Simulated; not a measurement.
# PLiS4Zn, r2SCAN: a self-consistent calculation at fixed positions

Program: an electronic-structure code (development build), plane waves with its own PAW datasets. The cell is a known structure type with other elements put in, at an estimated volume, with no exact symmetry. It was generated, and needn't be a real material.

## Input

Lengths are in Å, energies in eV and positions fractional. Keys for the starting density, mixing and convergence are left out.

```yaml
crystal:
  lattice:
    - [0.09287766, 5.6143772, 0.19660344]
    - [5.67702996, 0.09287766, 0.06197569]
    - [2.83681389, 2.70091587, -4.2474339]
  atoms:
    - { symbol: P, position: [0.766691, 0.266921, 0.50906] }
    - { symbol: Li, position: [0.465818, 0.470851, 0.095092] }
    - { symbol: S, position: [0.426186, 0.886743, 0.708105] }
    - { symbol: S, position: [0.053978, 0.111913, 0.316249] }
    - { symbol: S, position: [0.873162, 0.327113, 0.696962] }
    - { symbol: S, position: [0.659007, 0.621422, 0.231298] }
    - { symbol: Zn, position: [0.011439, 0.030151, 0.009739] }
kpoints:
  mp_grid: { grid: [4, 4, 4], shift: [0.5, 0.0, 0.0] }
magnetization:
  spin_polarized: false
scf:
  occupations: { method: gaussian, width: 0.0307 }
  lower_state_search: "off"
hamiltonian:
  pseudopotentials: { kind: paw }
  xc: r2scan
basis:
  ecutwfc: 500
```

## Result

- Free energy: -7913.8383 eV per cell, -1130.5483 eV per atom (its zero depends on the PAW datasets)
- Energy extrapolated to zero smearing: -7913.8383 eV per cell
- Valence electrons: 44
- k-points at the start of the run: 32
- Spin: not polarised

Electrons near each atom are the smooth valence density's integral over a sphere (radii in Å: P 1.39, Li 1.40, S 1.32, Zn 1.40). The spheres may overlap, only waves up to 11 Å⁻¹ are summed, and the values aren't ionic charges.

| Atom | Electrons |
|---|---|
| P 1 | 6.25 |
| Li 2 | 3.18 |
| S 3 | 5.24 |
| S 4 | 5.71 |
| S 5 | 6.16 |
| S 6 | 5.47 |
| Zn 7 | 11.50 |

Long-wave Fourier components of the smooth valence density, as the integral over the cell of the density times exp(-iG·r), in electrons:

| h k l | d, Å | Re | Im |
|---|---|---|---|
| 1 0 0 | 4.872 | 9.05 | 5.38 |
| 0 1 0 | 4.803 | 8.81 | -6.16 |
| 0 1 1 | 4.715 | 7.45 | 4.95 |
| 1 0 1 | 4.574 | 6.69 | -5.27 |
| 0 0 1 | 4.368 | 5.11 | -1.68 |
| 1 1 1 | 4.051 | 7.81 | -1.08 |
| 1 -1 0 | 3.925 | 8.94 | 3.59 |
| 1 1 0 | 3.071 | 12.3 | -12.2 |
| 1 -1 -1 | 2.971 | 13.1 | 11.3 |
| 1 1 2 | 2.879 | 8.50 | 3.53 |
| 1 -1 1 | 2.870 | 11.1 | -10.4 |
| 0 2 1 | 2.837 | 2.11 | -6.34 |
| 2 0 1 | 2.801 | 2.43 | -2.82 |
| 1 0 -1 | 2.660 | 5.18 | -1.33 |

This state isn't known to be the ground state.
